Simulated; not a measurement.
# Li2Be2B2O6, PBE: a self-consistent calculation at fixed positions

Program: an electronic-structure code (development build), plane waves with its own PAW datasets. The cell is strained, with displaced atoms. It was generated, and needn't be a real material.

## Input

Lengths are in Å, energies in eV and positions fractional. Keys for the starting density, mixing and convergence are left out.

```yaml
crystal:
  lattice:
    - [4.709225, -0.001217, 0.005872]
    - [2.310157, 4.174362, 0.009428]
    - [1.859587, 1.527437, 5.495845]
  atoms:
    - { symbol: Li, position: [0.747476, 0.130089, 0.149628] }
    - { symbol: Li, position: [0.271494, 0.849708, 0.837119] }
    - { symbol: Be, position: [0.341653, 0.752474, 0.336552] }
    - { symbol: Be, position: [0.636485, 0.266931, 0.662237] }
    - { symbol: B, position: [0.076435, 0.409144, 0.266054] }
    - { symbol: B, position: [0.913579, 0.583222, 0.745854] }
    - { symbol: O, position: [0.13419, 0.68787, 0.208797] }
    - { symbol: O, position: [0.865185, 0.327321, 0.79939] }
    - { symbol: O, position: [0.330158, 0.103597, 0.266946] }
    - { symbol: O, position: [0.670398, 0.915267, 0.745391] }
    - { symbol: O, position: [0.248109, 0.583804, 0.655618] }
    - { symbol: O, position: [0.768026, 0.412608, 0.332506] }
kpoints:
  mp_grid: { grid: [5, 5, 4], shift: [0.5, 0.0, 0.0] }
magnetization:
  spin_polarized: false
scf:
  occupations: { method: fermi_dirac }
  lower_state_search: "off"
hamiltonian:
  pseudopotentials: { kind: paw }
  xc: pbe
basis:
  ecutwfc: 420
```

## Result

- Free energy: -4325.7205 eV per cell, -360.4767 eV per atom (its zero depends on the PAW datasets)
- Energy extrapolated to zero smearing: -4325.7205 eV per cell
- Valence electrons: 52
- k-points at the start of the run: 51
- Spin: not polarised

Electrons near each atom are the smooth valence density's integral over a sphere (radii in Å: Li 1.40, Be 1.31, B 1.15, O 0.95). The spheres may overlap, only waves up to 11 Å⁻¹ are summed, and the values aren't ionic charges.

| Atom | Electrons |
|---|---|
| Li 1 | 3.49 |
| Li 2 | 3.34 |
| Be 3 | 3.97 |
| Be 4 | 3.99 |
| B 5 | 5.36 |
| B 6 | 5.24 |
| O 7 | 5.95 |
| O 8 | 6.03 |
| O 9 | 5.97 |
| O 10 | 5.93 |
| O 11 | 5.87 |
| O 12 | 5.91 |

Long-wave Fourier components of the smooth valence density, as its integral over the cell times exp(-iG·r), in electrons:

| h k l | d, Å | Re | Im |
|---|---|---|---|
| 0 0 1 | 5.491 | -2.43 | -0.20 |
| 1 0 0 | 4.068 | 4.03 | 0.01 |
| 0 1 0 | 4.021 | -4.77 | -0.28 |
| 1 1 1 | 3.900 | -1.40 | -0.15 |
| 0 1 1 | 3.763 | 0.27 | -0.11 |
| 1 1 0 | 3.745 | 0.83 | 0.06 |
| 1 0 1 | 3.551 | -4.49 | 0.25 |
| 1 0 -1 | 3.044 | 7.30 | 1.75 |
| 0 1 -1 | 2.893 | 7.73 | 0.12 |
| 1 1 2 | 2.812 | 18.3 | -1.02 |
| 0 0 2 | 2.746 | -23.3 | 0.79 |
| 1 1 -1 | 2.643 | 1.75 | -0.26 |
| 0 1 2 | 2.620 | 5.55 | 0.21 |
| 1 0 2 | 2.466 | -7.72 | 0.02 |

This state isn't known to be the ground state.
